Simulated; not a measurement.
# YO3V, r2SCAN: a self-consistent calculation at fixed positions

Program: an electronic-structure code (development build), plane waves with its own PAW datasets. The cell is a known structure type with other elements put in, then strained and with its atoms displaced. It was generated, and needn't be a real material.

## Input

Lengths are in Å, energies in eV and positions fractional. Keys for the starting density, mixing and convergence are left out.

```yaml
crystal:
  lattice:
    - [3.823377, -0.007756, 0.009593]
    - [-0.007756, 3.862423, -0.003122]
    - [0.009593, -0.003122, 3.776088]
  atoms:
    - { symbol: "Y", position: [0.05997, 0.082734, 0.979407] }
    - { symbol: O, position: [0.462455, 0.533123, 0.016831] }
    - { symbol: O, position: [0.008086, 0.446223, 0.558507] }
    - { symbol: O, position: [0.5057, 0.027739, 0.488238] }
    - { symbol: V, position: [0.505745, 0.517883, 0.476335] }
kpoints:
  mp_grid: { grid: [5, 5, 5], shift: [0.5, 0.5, 0.5] }
magnetization:
  spin_polarized: false
scf:
  occupations: { method: fermi_dirac }
  lower_state_search: "off"
hamiltonian:
  pseudopotentials: { kind: paw }
  xc: r2scan
basis:
  ecutwfc: 500
```

## Result

- Free energy: -8488.9120 eV per cell, -1697.7824 eV per atom (its zero depends on the PAW datasets)
- Energy extrapolated to zero smearing: -8488.8484 eV per cell
- Valence electrons: 42
- k-points at the start of the run: 63
- Spin: not polarised

Electrons near each atom are the smooth valence density's integral over a sphere (radii in Å: Y 1.40, O 0.95, V 1.40). The spheres may overlap, only waves up to 11 Å⁻¹ are summed, and the values aren't ionic charges.

| Atom | Electrons |
|---|---|
| Y 1 | 8.86 |
| O 2 | 5.85 |
| O 3 | 5.83 |
| O 4 | 5.79 |
| V 5 | 13.80 |

Long-wave Fourier components of the smooth valence density, as the integral over the cell of the density times exp(-iG·r), in electrons:

| h k l | d, Å | Re | Im |
|---|---|---|---|
| 0 1 0 | 3.862 | -8.63 | -3.81 |
| 1 0 0 | 3.823 | -8.43 | -3.40 |
| 0 0 1 | 3.776 | -7.79 | 0.36 |
| 1 -1 0 | 2.723 | 8.02 | 4.13 |
| 1 1 0 | 2.712 | 6.49 | -5.01 |
| 0 1 -1 | 2.702 | 6.00 | -0.56 |
| 0 1 1 | 2.698 | 7.91 | 0.12 |
| 1 0 1 | 2.693 | 8.23 | 1.07 |
| 1 0 -1 | 2.680 | 7.70 | -6.86 |
| 1 -1 1 | 2.213 | 6.28 | -1.05 |
| 1 1 1 | 2.205 | 6.46 | -3.43 |
| 1 -1 -1 | 2.204 | 6.98 | 2.49 |
| 1 1 -1 | 2.200 | 5.18 | 0.60 |
| 0 2 0 | 1.931 | 14.3 | -3.81 |

This state isn't known to be the ground state.
